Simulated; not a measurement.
# O2Pa2, r2SCAN: a self-consistent calculation at fixed positions

Program: an electronic-structure code (development build), plane waves with its own PAW datasets. The cell is disordered. It was generated, and needn't be a real material.

## Input

Lengths are in Å, energies in eV and positions fractional. Keys for the starting density, mixing and convergence are left out.

```yaml
crystal:
  lattice:
    - [4.461511, 0.223047, 0.156274]
    - [0.665957, 3.810384, 0.571441]
    - [0.0224, 0.196255, 3.713976]
  atoms:
    - { symbol: O, position: [0.662118, 0.874296, 0.123893] }
    - { symbol: O, position: [0.041081, 0.604817, 0.611375] }
    - { symbol: Pa, position: [0.592323, 0.45292, 0.796083] }
    - { symbol: Pa, position: [0.181886, 0.115107, 0.349244] }
kpoints:
  mp_grid: { grid: [4, 5, 5], shift: [0.5, 0.0, 0.5] }
magnetization:
  spin_polarized: false
scf:
  occupations: { method: gaussian, width: 0.0116 }
  lower_state_search: "off"
hamiltonian:
  pseudopotentials: { kind: paw }
  xc: r2scan
basis:
  ecutwfc: 500
```

## Result

- Free energy: -28454.4434 eV per cell, -7113.6109 eV per atom (its zero depends on the PAW datasets)
- Energy extrapolated to zero smearing: -28454.4432 eV per cell
- Valence electrons: 38
- k-points at the start of the run: 50
- Spin: not polarised

Electrons near each atom are the smooth valence density's integral over a sphere (radii in Å: O 0.95, Pa 1.40). The spheres may overlap, only waves up to 11 Å⁻¹ are summed, and the values aren't ionic charges.

| Atom | Electrons |
|---|---|
| O 1 | 5.74 |
| O 2 | 5.82 |
| Pa 3 | 10.05 |
| Pa 4 | 10.05 |

Long-wave Fourier components of the smooth valence density, as the integral over the cell of the density times exp(-iG·r), in electrons:

| h k l | d, Å | Re | Im |
|---|---|---|---|
| 1 0 0 | 4.356 | -1.06 | 0.26 |
| 0 1 0 | 3.739 | -1.78 | 0.20 |
| 0 0 1 | 3.645 | -2.15 | 0.66 |
| 1 1 0 | 3.207 | -3.75 | -1.81 |
| 0 1 1 | 2.907 | 0.98 | -9.53 |
| 1 0 -1 | 2.797 | -4.82 | 6.69 |
| 1 0 1 | 2.795 | -8.58 | 5.84 |
| 1 1 1 | 2.634 | -2.52 | 5.29 |
| 1 -1 0 | 2.572 | 2.62 | -1.81 |
| 0 1 -1 | 2.389 | 2.57 | 9.04 |
| 1 -1 -1 | 2.248 | -2.00 | 6.53 |
| 1 1 -1 | 2.231 | 2.60 | -4.13 |
| 2 0 0 | 2.178 | 0.90 | -8.13 |
| 2 1 0 | 2.093 | -3.38 | 1.14 |

This state isn't known to be the ground state.
